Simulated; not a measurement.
# Co2C4N4S4, a composed functional: a self-consistent calculation at fixed positions

Program: an electronic-structure code (development build), plane waves with its own PAW datasets. The cell is a slab in vacuum. It was generated, and needn't be a real material.

## Input

Lengths are in Å, energies in eV and positions fractional. Keys for the starting density, mixing and convergence are left out.

```yaml
crystal:
  lattice:
    - [5.979348, 0.0, 0.0]
    - [1.241508, 6.057699, 0.0]
    - [0.0, 0.0, 17.239749]
  atoms:
    - { symbol: Co, position: [0.127878, 0.997963, 0.097455] }
    - { symbol: Co, position: [0.355556, 0.979195, 0.301711] }
    - { symbol: C, position: [0.719395, 0.764984, 0.148877] }
    - { symbol: C, position: [0.955752, 0.754612, 0.348096] }
    - { symbol: C, position: [0.543809, 0.224914, 0.052757] }
    - { symbol: C, position: [0.78921, 0.206469, 0.257406] }
    - { symbol: "N", position: [0.894778, 0.80625, 0.123356] }
    - { symbol: "N", position: [0.124165, 0.781824, 0.329085] }
    - { symbol: "N", position: [0.380635, 0.15613, 0.075443] }
    - { symbol: "N", position: [0.594828, 0.171568, 0.274614] }
    - { symbol: S, position: [0.449312, 0.728676, 0.178657] }
    - { symbol: S, position: [0.686407, 0.685165, 0.385452] }
    - { symbol: S, position: [0.797786, 0.247162, 0.019617] }
    - { symbol: S, position: [0.053683, 0.241824, 0.234014] }
kpoints:
  mp_grid: { grid: [3, 3, 1], shift: [0.0, 0.5, 0.0] }
magnetization:
  spin_polarized: false
scf:
  occupations: { method: fermi_dirac }
  lower_state_search: "off"
hamiltonian:
  pseudopotentials: { kind: paw }
  xc: { exchange: r2scan, correlation: pbe }
basis:
  ecutwfc: 500
```

## Result

- Free energy: -16423.3112 eV per cell, -1173.0937 eV per atom (its zero depends on the PAW datasets)
- Energy extrapolated to zero smearing: -16423.1861 eV per cell
- Valence electrons: 94
- k-points at the start of the run: 5
- Spin: not polarised

Electrons near each atom are the smooth valence density's integral over a sphere (radii in Å: Co 1.39, C 1.06, N 1.02, S 1.32). The spheres may overlap, only waves up to 11 Å⁻¹ are summed, and the values aren't ionic charges.

| Atom | Electrons |
|---|---|
| Co 1 | 16.22 |
| Co 2 | 16.16 |
| C 3 | 4.52 |
| C 4 | 4.84 |
| C 5 | 4.68 |
| C 6 | 4.43 |
| N 7 | 5.23 |
| N 8 | 5.51 |
| N 9 | 5.28 |
| N 10 | 5.11 |
| S 11 | 5.42 |
| S 12 | 5.23 |
| S 13 | 5.59 |
| S 14 | 5.54 |

Long-wave Fourier components of the smooth valence density, as its integral over the cell times exp(-iG·r), in electrons:

| h k l | d, Å | Re | Im |
|---|---|---|---|
| 0 0 1 | 17.240 | 21.3 | -67.7 |
| 0 0 2 | 8.620 | -17.4 | -11.8 |
| 0 1 0 | 6.058 | 37.5 | 2.87 |
| 1 0 0 | 5.858 | 0.59 | -9.62 |
| 0 0 3 | 5.747 | 16.1 | -11.1 |
| 0 1 1 | 5.715 | 18.2 | -39.8 |
| 0 1 -1 | 5.715 | 5.95 | 16.4 |
| 1 0 1 | 5.546 | -3.69 | -0.78 |
| 1 0 -1 | 5.546 | 16.4 | -3.85 |
| 0 1 2 | 4.956 | -14.8 | -14.8 |
| 0 1 -2 | 4.956 | -1.73 | 3.20 |
| 1 0 2 | 4.845 | 3.39 | -2.05 |
| 1 0 -2 | 4.845 | 9.41 | 15.7 |
| 1 1 0 | 4.710 | 2.76 | -17.7 |

This state isn't known to be the ground state.
